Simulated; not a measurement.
# Er4B4, r2SCAN: a self-consistent calculation at fixed positions

Program: an electronic-structure code (development build), plane waves with its own PAW datasets. The cell is a known structure type with other elements put in, at an estimated volume. It was generated, and needn't be a real material.

## Input

Lengths are in Å, energies in eV and positions fractional. Keys for the starting density, mixing and convergence are left out.

```yaml
crystal:
  lattice:
    - [0.0, 3.4836142, 0.0]
    - [3.4836142, 0.0, 0.0]
    - [1.7418071, 1.7418071, -9.46670797]
  atoms:
    - { symbol: Er, position: [0.197, 0.197, 0.606], spin: 3.0 }
    - { symbol: Er, position: [0.947, 0.447, 0.106], spin: 3.0 }
    - { symbol: Er, position: [0.553, 0.053, 0.894], spin: 3.0 }
    - { symbol: Er, position: [0.803, 0.803, 0.394], spin: 3.0 }
    - { symbol: B, position: [0.352, 0.352, 0.296] }
    - { symbol: B, position: [0.102, 0.602, 0.796] }
    - { symbol: B, position: [0.398, 0.898, 0.204] }
    - { symbol: B, position: [0.648, 0.648, 0.704] }
kpoints:
  mp_grid: { grid: [5, 5, 2], shift: [0.0, 0.0, 0.5] }
magnetization:
  spin_polarized: true
scf:
  occupations: { method: fermi_dirac }
hamiltonian:
  pseudopotentials: { kind: paw }
  xc: r2scan
basis:
  ecutwfc: 500
```

## Result

- Free energy: -49026.4919 eV per cell, -6128.3115 eV per atom (its zero depends on the PAW datasets)
- Energy extrapolated to zero smearing: -49026.4264 eV per cell
- Valence electrons: 100
- k-points at the start of the run: 25 (the crystal's symmetry wasn't imposed)
- Spin: collinear
- Total spin moment of the cell: about 12.9 μB

Electrons near each atom are the smooth valence density's integral over a sphere (radii in Å: Er 1.40, B 1.15). The spheres may overlap, only waves up to 11 Å⁻¹ are summed, and the values aren't ionic charges. The spin moments are the program's own, from other spheres that don't overlap.

| Atom | Electrons | Spin moment, μB |
|---|---|---|
| Er 1 | 20.15 | 3.04 |
| Er 2 | 20.15 | 3.04 |
| Er 3 | 20.15 | 3.04 |
| Er 4 | 20.15 | 3.04 |
| B 5 | 2.91 | -0.03 |
| B 6 | 2.91 | -0.03 |
| B 7 | 2.91 | -0.03 |
| B 8 | 2.91 | -0.03 |

Long-wave Fourier components of the smooth valence density, as its integral over the cell times exp(-iG·r), in electrons:

| h k l | d, Å | Re | Im |
|---|---|---|---|
| 0 0 2 | 4.733 | 9.33 | 0.00 |
| 0 1 0 | 3.426 | 8.22 | -8.22 |
| 0 1 1 | 3.426 | 8.21 | 8.21 |
| 1 0 0 | 3.426 | 8.22 | 8.22 |
| 1 0 1 | 3.426 | 8.21 | -8.21 |
| 0 1 2 | 3.050 | -21.7 | 21.7 |
| 0 1 -1 | 3.050 | -21.7 | -21.7 |
| 1 0 2 | 3.050 | -21.7 | -21.7 |
| 1 0 -1 | 3.050 | -21.7 | 21.7 |
| 0 1 3 | 2.564 | 25.5 | 25.5 |
| 0 1 -2 | 2.564 | 25.5 | -25.5 |
| 1 0 3 | 2.564 | 25.5 | -25.5 |
| 1 0 -2 | 2.564 | 25.5 | 25.5 |
| 1 1 0 | 2.384 | -39.1 | 0.00 |

This state isn't known to be the ground state. An open f shell has many self-consistent states, and a run often ends in a higher one.
